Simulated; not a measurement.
# Rh3BGd, PBE: a self-consistent calculation at fixed positions

Program: an electronic-structure code (development build), plane waves with its own PAW datasets. The cell matches entry 1511167 of the Crystallography Open Database, at 1.041 times its volume per atom.

## Input

Lengths are in Å, energies in eV and positions fractional. Keys for the starting density, mixing and convergence are left out.

```yaml
crystal:
  lattice:
    - [4.239958, 0.0, 0.0]
    - [0.0, 4.239958, 0.0]
    - [0.0, 0.0, 4.239958]
  atoms:
    - { symbol: Rh, position: [0.0, 0.5, 0.5] }
    - { symbol: Rh, position: [0.5, 0.0, 0.5] }
    - { symbol: Rh, position: [0.5, 0.5, 0.0] }
    - { symbol: B, position: [0.5, 0.5, 0.5] }
    - { symbol: Gd, position: [0.0, 0.0, 0.0] }
kpoints:
  mp_grid: { grid: [4, 4, 4], shift: [0.0, 0.0, 0.0] }
magnetization:
  spin_polarized: false
scf:
  occupations: { method: fermi_dirac }
  lower_state_search: "off"
hamiltonian:
  pseudopotentials: { kind: paw }
  xc: pbe
basis:
  ecutwfc: 420
```

## Result

- Free energy: -28693.0770 eV per cell, -5738.6154 eV per atom (its zero depends on the PAW datasets)
- Energy extrapolated to zero smearing: -28692.5907 eV per cell
- Valence electrons: 72
- k-points at the start of the run: 10
- Spin: not polarised

Electrons near each atom are the smooth valence density's integral over a sphere (radii in Å: Rh 1.40, B 1.15, Gd 1.40). The spheres may overlap, only waves up to 11 Å⁻¹ are summed, and the values aren't ionic charges.

| Atom | Electrons |
|---|---|
| Rh 1 | 16.38 |
| Rh 2 | 16.38 |
| Rh 3 | 16.38 |
| B 4 | 3.31 |
| Gd 5 | 15.92 |

Long-wave Fourier components of the smooth valence density, as its integral over the cell times exp(-iG·r), in electrons:

| h k l | d, Å | Re | Im |
|---|---|---|---|
| 0 0 1 | 4.240 | -2.01 | 0.00 |
| 0 1 0 | 4.240 | -2.01 | 0.00 |
| 1 0 0 | 4.240 | -2.01 | 0.00 |
| 0 1 1 | 2.998 | 1.11 | 0.00 |
| 0 1 -1 | 2.998 | 1.11 | 0.00 |
| 1 0 1 | 2.998 | 1.11 | 0.00 |
| 1 0 -1 | 2.998 | 1.11 | 0.00 |
| 1 1 0 | 2.998 | 1.11 | 0.00 |
| 1 -1 0 | 2.998 | 1.11 | 0.00 |
| 1 1 1 | 2.448 | 33.8 | 0.00 |
| 1 1 -1 | 2.448 | 33.8 | 0.00 |
| 1 -1 1 | 2.448 | 33.8 | 0.00 |
| 1 -1 -1 | 2.448 | 33.8 | 0.00 |
| 0 0 2 | 2.120 | 29.5 | 0.00 |

This state isn't known to be the ground state.
